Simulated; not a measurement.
# ThH2, PBE: a self-consistent calculation at fixed positions

Program: an electronic-structure code (development build), plane waves with its own PAW datasets. The cell is strained, with displaced atoms. It was generated, and needn't be a real material.

## Input

Lengths are in Å, energies in eV and positions fractional. Keys for the starting density, mixing and convergence are left out.

```yaml
crystal:
  lattice:
    - [-1.989779, 1.965076, 2.439157]
    - [2.012365, -2.032748, 2.512728]
    - [2.002807, 2.045777, -2.494317]
  atoms:
    - { symbol: Th, position: [0.994286, 0.916377, 0.98216] }
    - { symbol: H, position: [0.78612, 0.282573, 0.54283] }
    - { symbol: H, position: [0.221712, 0.795999, 0.522798] }
kpoints:
  mp_grid: { grid: [6, 6, 6], shift: [0.0, 0.5, 0.0] }
magnetization:
  spin_polarized: false
scf:
  occupations: { method: fermi_dirac }
  lower_state_search: "off"
hamiltonian:
  pseudopotentials: { kind: paw }
  xc: pbe
basis:
  ecutwfc: 420
```

## Result

- Free energy: -13266.2570 eV per cell, -4422.0857 eV per atom (its zero depends on the PAW datasets)
- Energy extrapolated to zero smearing: -13266.2385 eV per cell
- Valence electrons: 14
- k-points at the start of the run: 108
- Spin: not polarised

Electrons near each atom are the smooth valence density's integral over a sphere (radii in Å: Th 1.40, H 0.66). The spheres may overlap, only waves up to 11 Å⁻¹ are summed, and the values aren't ionic charges.

| Atom | Electrons |
|---|---|
| Th 1 | 8.62 |
| H 2 | 0.73 |
| H 3 | 0.73 |

Long-wave Fourier components of the smooth valence density, as its integral over the cell times exp(-iG·r), in electrons:

| h k l | d, Å | Re | Im |
|---|---|---|---|
| 0 1 -1 | 3.159 | 3.64 | 1.67 |
| 0 1 0 | 3.132 | 3.57 | 2.03 |
| 1 0 -1 | 3.104 | 3.77 | -0.36 |
| 1 0 0 | 3.075 | 4.23 | 0.12 |
| 0 0 1 | 2.847 | 2.04 | 0.68 |
| 1 -1 0 | 2.828 | 1.67 | -1.93 |
| 1 1 -1 | 2.475 | 0.95 | 1.17 |
| 1 -1 -1 | 2.007 | 1.78 | -0.17 |
| 1 -1 1 | 2.005 | 1.93 | -0.36 |
| 0 2 -1 | 1.887 | 1.31 | 0.35 |
| 1 1 -2 | 1.880 | 1.60 | 0.38 |
| 1 1 0 | 1.856 | 1.41 | 0.13 |
| 2 0 -1 | 1.839 | 1.44 | 0.13 |
| 0 1 -2 | 1.702 | 0.39 | 0.10 |

This state isn't known to be the ground state.
